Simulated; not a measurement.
# Bi4Se3, PBEsol: a self-consistent calculation at fixed positions

Program: an electronic-structure code (development build), plane waves with its own PAW datasets. The cell is a known structure type with other elements put in, then strained and with its atoms displaced. It was generated, and needn't be a real material.

## Input

Lengths are in Å, energies in eV and positions fractional. Keys for the starting density, mixing and convergence are left out.

```yaml
crystal:
  lattice:
    - [2.136824, 3.760137, -0.009056]
    - [-2.253583, 3.827547, 0.060872]
    - [-0.181199, -2.43506, 13.71435]
  atoms:
    - { symbol: Bi, position: [0.146965, 0.145103, 0.422943] }
    - { symbol: Bi, position: [0.853409, 0.849675, 0.57487] }
    - { symbol: Bi, position: [0.278812, 0.283826, 0.863468] }
    - { symbol: Bi, position: [0.714845, 0.71878, 0.140114] }
    - { symbol: Se, position: [0.992876, 0.003353, 0.004438] }
    - { symbol: Se, position: [0.425725, 0.428635, 0.277096] }
    - { symbol: Se, position: [0.572104, 0.580928, 0.726335] }
kpoints:
  mp_grid: { grid: [5, 5, 2], shift: [0.0, 0.5, 0.0] }
magnetization:
  spin_polarized: false
scf:
  occupations: { method: fermi_dirac, width: 0.1286 }
  lower_state_search: "off"
hamiltonian:
  pseudopotentials: { kind: paw }
  xc: pbesol
basis:
  ecutwfc: 420
```

## Result

- Free energy: -65241.4103 eV per cell, -9320.2015 eV per atom (its zero depends on the PAW datasets)
- Energy extrapolated to zero smearing: -65241.3314 eV per cell
- Valence electrons: 108
- k-points at the start of the run: 26
- Spin: not polarised

Electrons near each atom are the smooth valence density's integral over a sphere (radii in Å: Bi 1.40, Se 1.40). The spheres may overlap, only waves up to 11 Å⁻¹ are summed, and the values aren't ionic charges.

| Atom | Electrons |
|---|---|
| Bi 1 | 12.71 |
| Bi 2 | 12.70 |
| Bi 3 | 12.59 |
| Bi 4 | 12.60 |
| Se 5 | 14.83 |
| Se 6 | 14.78 |
| Se 7 | 14.76 |

Long-wave Fourier components of the smooth valence density, as its integral over the cell times exp(-iG·r), in electrons:

| h k l | d, Å | Re | Im |
|---|---|---|---|
| 0 0 1 | 13.726 | 3.61 | -0.77 |
| 0 0 2 | 6.863 | -2.53 | 0.08 |
| 0 0 3 | 4.575 | 3.66 | -0.94 |
| 0 1 0 | 3.844 | -1.81 | 0.63 |
| 1 1 -1 | 3.772 | -1.93 | 0.89 |
| 0 1 -1 | 3.760 | 6.90 | -0.28 |
| 1 1 0 | 3.738 | 3.93 | -0.33 |
| 1 0 0 | 3.726 | -1.92 | 0.31 |
| 1 0 -1 | 3.701 | 6.48 | 0.64 |
| 0 1 1 | 3.646 | -0.89 | -0.90 |
| 1 1 -2 | 3.544 | -2.92 | 1.27 |
| 1 0 1 | 3.499 | -0.38 | 0.24 |
| 1 1 1 | 3.462 | 8.86 | -0.70 |
| 0 1 -2 | 3.442 | 6.13 | 0.02 |

This state isn't known to be the ground state.
